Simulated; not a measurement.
# I2Ta2Se4Os2, PBE: a self-consistent calculation at fixed positions

Program: an electronic-structure code (development build), plane waves with its own PAW datasets. The cell is a known structure type with other elements put in, then strained and with its atoms displaced. It was generated, and needn't be a real material.

## Input

Lengths are in Å, energies in eV and positions fractional. Keys for the starting density, mixing and convergence are left out.

```yaml
crystal:
  lattice:
    - [-0.001583, 3.916799, -0.000991]
    - [6.432858, -1.961012, 0.010266]
    - [0.201499, 0.002393, -9.787253]
  atoms:
    - { symbol: I, position: [0.373096, 0.736159, 0.903979] }
    - { symbol: I, position: [0.636479, 0.266253, 0.075174] }
    - { symbol: Ta, position: [0.323445, 0.562484, 0.308468] }
    - { symbol: Ta, position: [0.649062, 0.449442, 0.697241] }
    - { symbol: Se, position: [0.128974, 0.157378, 0.766724] }
    - { symbol: Se, position: [0.94493, 0.830449, 0.271406] }
    - { symbol: Se, position: [0.396493, 0.750548, 0.517122] }
    - { symbol: Se, position: [0.702536, 0.304742, 0.440044] }
    - { symbol: Os, position: [0.971203, 0.976542, 0.504879] }
    - { symbol: Os, position: [0.013706, 0.02442, 0.00664] }
kpoints:
  mp_grid: { grid: [5, 3, 2], shift: [0.5, 0.0, 0.5] }
magnetization:
  spin_polarized: false
scf:
  occupations: { method: fermi_dirac }
  lower_state_search: "off"
hamiltonian:
  pseudopotentials: { kind: paw }
  xc: pbe
basis:
  ecutwfc: 420
```

## Result

- Free energy: -79530.4108 eV per cell, -7953.0411 eV per atom (its zero depends on the PAW datasets)
- Energy extrapolated to zero smearing: -79530.2305 eV per cell
- Valence electrons: 156
- k-points at the start of the run: 15
- Spin: not polarised

Electrons near each atom are the smooth valence density's integral over a sphere (radii in Å: I 1.40, Ta 1.40, Se 1.40, Os 1.40). The spheres may overlap, only waves up to 11 Å⁻¹ are summed, and the values aren't ionic charges.

| Atom | Electrons |
|---|---|
| I 1 | 15.07 |
| I 2 | 15.17 |
| Ta 3 | 11.08 |
| Ta 4 | 10.85 |
| Se 5 | 15.12 |
| Se 6 | 15.18 |
| Se 7 | 15.42 |
| Se 8 | 15.01 |
| Os 9 | 14.77 |
| Os 10 | 14.79 |

Long-wave Fourier components of the smooth valence density, as its integral over the cell times exp(-iG·r), in electrons:

| h k l | d, Å | Re | Im |
|---|---|---|---|
| 0 0 1 | 9.787 | -10.7 | -2.15 |
| 0 1 0 | 6.431 | 14.7 | 2.14 |
| 0 1 1 | 5.422 | 18.1 | -7.68 |
| 0 1 -1 | 5.328 | -1.09 | -11.9 |
| 0 0 2 | 4.894 | 20.3 | 13.3 |
| 0 1 2 | 3.931 | 2.40 | -1.74 |
| 0 1 -2 | 3.859 | 32.0 | 1.96 |
| 1 -1 0 | 3.748 | 13.1 | -1.57 |
| 1 0 0 | 3.746 | 3.86 | 0.35 |
| 1 -1 -1 | 3.506 | 10.3 | -8.32 |
| 1 0 1 | 3.506 | 15.6 | -11.3 |
| 1 -1 1 | 3.494 | -6.24 | 4.67 |
| 1 0 -1 | 3.491 | -12.2 | -1.20 |
| 0 0 3 | 3.263 | -3.16 | -8.27 |

This state isn't known to be the ground state.
